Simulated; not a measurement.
# Pb2Cs2H4Br2, a composed functional: a self-consistent calculation at fixed positions

Program: an electronic-structure code (development build), plane waves with its own PAW datasets. The cell is a known structure type with other elements put in, at an estimated volume. It was generated, and needn't be a real material.

## Input

Lengths are in Å, energies in eV and positions fractional. Keys for the starting density, mixing and convergence are left out.

```yaml
crystal:
  lattice:
    - [5.017628, 0.0, 0.0]
    - [0.0, 13.541839, 0.0]
    - [-0.181652, 0.0, 4.558523]
  atoms:
    - { symbol: Pb, position: [0.0, 0.0, 0.5] }
    - { symbol: Pb, position: [0.0, 0.5, 0.5] }
    - { symbol: Cs, position: [0.35556, 0.25, 0.48626] }
    - { symbol: Cs, position: [0.64444, 0.75, 0.51374] }
    - { symbol: H, position: [0.99848, 0.14368, 0.00569] }
    - { symbol: H, position: [0.00152, 0.64368, 0.99431] }
    - { symbol: H, position: [0.00152, 0.85632, 0.99431] }
    - { symbol: H, position: [0.99848, 0.35632, 0.00569] }
    - { symbol: Br, position: [0.5, 0.0, 0.5] }
    - { symbol: Br, position: [0.5, 0.5, 0.5] }
kpoints:
  mp_grid: { grid: [4, 2, 4], shift: [0.5, 0.0, 0.5] }
magnetization:
  spin_polarized: false
scf:
  occupations: { method: fermi_dirac }
  lower_state_search: "off"
hamiltonian:
  pseudopotentials: { kind: paw }
  xc: { exchange: { pbe: 0.85, rpw86: 0.15 }, correlation: pbe }
basis:
  ecutwfc: 420
```

## Result

- Free energy: -40833.5306 eV per cell, -4083.3531 eV per atom (its zero depends on the PAW datasets)
- Energy extrapolated to zero smearing: -40833.5250 eV per cell
- Valence electrons: 64
- k-points at the start of the run: 16
- Spin: not polarised

Electrons near each atom are the smooth valence density's integral over a sphere (radii in Å: Pb 1.40, Cs 1.40, H 0.66, Br 1.40). The spheres may overlap, only waves up to 11 Å⁻¹ are summed, and the values aren't ionic charges.

| Atom | Electrons |
|---|---|
| Pb 1 | 12.02 |
| Pb 2 | 12.02 |
| Cs 3 | 6.68 |
| Cs 4 | 6.68 |
| H 5 | 0.54 |
| H 6 | 0.54 |
| H 7 | 0.54 |
| H 8 | 0.54 |
| Br 9 | 6.33 |
| Br 10 | 6.33 |

Long-wave Fourier components of the smooth valence density, as its integral over the cell times exp(-iG·r), in electrons:

| h k l | d, Å | Re | Im |
|---|---|---|---|
| 0 2 0 | 6.771 | 21.1 | 0.00 |
| 1 0 0 | 5.014 | 8.11 | 0.00 |
| 1 1 0 | 4.702 | -8.64 | 0.00 |
| 1 -1 0 | 4.702 | 8.64 | 0.00 |
| 0 0 1 | 4.559 | -36.6 | 0.00 |
| 0 1 1 | 4.320 | -0.97 | 0.00 |
| 0 1 -1 | 4.320 | 0.97 | 0.00 |
| 1 2 0 | 4.029 | 15.2 | 0.00 |
| 1 -2 0 | 4.029 | 15.2 | 0.00 |
| 0 2 1 | 3.781 | -18.4 | 0.00 |
| 0 2 -1 | 3.781 | -18.4 | 0.00 |
| 1 0 -1 | 3.442 | -0.95 | 0.00 |
| 0 4 0 | 3.385 | 28.0 | 0.00 |
| 1 3 0 | 3.355 | 5.76 | 0.00 |

This state isn't known to be the ground state.
